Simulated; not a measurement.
# Dy4Zr4Rh4, a composed functional: a self-consistent calculation at fixed positions

Program: an electronic-structure code (development build), plane waves with its own PAW datasets. The cell is a known structure type with other elements put in, at an estimated volume. It was generated, and needn't be a real material.

## Input

Lengths are in Å, energies in eV and positions fractional. Keys for the starting density, mixing and convergence are left out.

```yaml
crystal:
  lattice:
    - [6.784152, 0.0, 0.0]
    - [0.0, 4.270213, 0.0]
    - [0.0, 0.0, 7.835526]
  atoms:
    - { symbol: Dy, position: [0.2584, 0.25, 0.109] }
    - { symbol: Dy, position: [0.2416, 0.75, 0.609] }
    - { symbol: Dy, position: [0.7584, 0.25, 0.391] }
    - { symbol: Dy, position: [0.7416, 0.75, 0.891] }
    - { symbol: Zr, position: [0.5201, 0.25, 0.6983] }
    - { symbol: Zr, position: [0.9799, 0.75, 0.1983] }
    - { symbol: Zr, position: [0.0201, 0.25, 0.8017] }
    - { symbol: Zr, position: [0.4799, 0.75, 0.3017] }
    - { symbol: Rh, position: [0.6549, 0.25, 0.068] }
    - { symbol: Rh, position: [0.8451, 0.75, 0.568] }
    - { symbol: Rh, position: [0.1549, 0.25, 0.432] }
    - { symbol: Rh, position: [0.3451, 0.75, 0.932] }
kpoints:
  mp_grid: { grid: [3, 4, 3], shift: [0.0, 0.0, 0.5] }
magnetization:
  spin_polarized: false
scf:
  occupations: { method: fermi_dirac }
  lower_state_search: "off"
hamiltonian:
  pseudopotentials: { kind: paw }
  xc: { exchange: slater, correlation: lda }
basis:
  ecutwfc: 420
```

## Result

- Free energy: -82976.8870 eV per cell, -6914.7406 eV per atom (its zero depends on the PAW datasets)
- Energy extrapolated to zero smearing: -82975.6419 eV per cell
- Valence electrons: 196
- k-points at the start of the run: 12
- Spin: not polarised

Electrons near each atom are the smooth valence density's integral over a sphere (radii in Å: Dy 1.40, Zr 1.40, Rh 1.40). The spheres may overlap, only waves up to 11 Å⁻¹ are summed, and the values aren't ionic charges.

| Atom | Electrons |
|---|---|
| Dy 1 | 18.50 |
| Dy 2 | 18.50 |
| Dy 3 | 18.50 |
| Dy 4 | 18.50 |
| Zr 5 | 10.10 |
| Zr 6 | 10.10 |
| Zr 7 | 10.10 |
| Zr 8 | 10.10 |
| Rh 9 | 16.46 |
| Rh 10 | 16.46 |
| Rh 11 | 16.46 |
| Rh 12 | 16.46 |

Long-wave Fourier components of the smooth valence density, as its integral over the cell times exp(-iG·r), in electrons:

| h k l | d, Å | Re | Im |
|---|---|---|---|
| 1 0 1 | 5.129 | -20.6 | 0.00 |
| 1 0 -1 | 5.129 | -20.6 | 0.00 |
| 0 0 2 | 3.918 | 21.2 | 0.00 |
| 0 1 1 | 3.749 | -29.8 | 0.00 |
| 0 1 -1 | 3.749 | 29.8 | 0.00 |
| 1 0 2 | 3.393 | -22.5 | 0.00 |
| 1 0 -2 | 3.393 | 22.5 | 0.00 |
| 2 0 0 | 3.392 | -46.1 | 0.00 |
| 1 1 1 | 3.282 | -8.12 | 0.00 |
| 1 1 -1 | 3.282 | -8.12 | 0.00 |
| 1 -1 1 | 3.282 | 8.12 | 0.00 |
| 1 -1 -1 | 3.282 | 8.12 | 0.00 |
| 2 0 1 | 3.113 | -7.73 | 0.00 |
| 2 0 -1 | 3.113 | 7.73 | 0.00 |

This state isn't known to be the ground state.
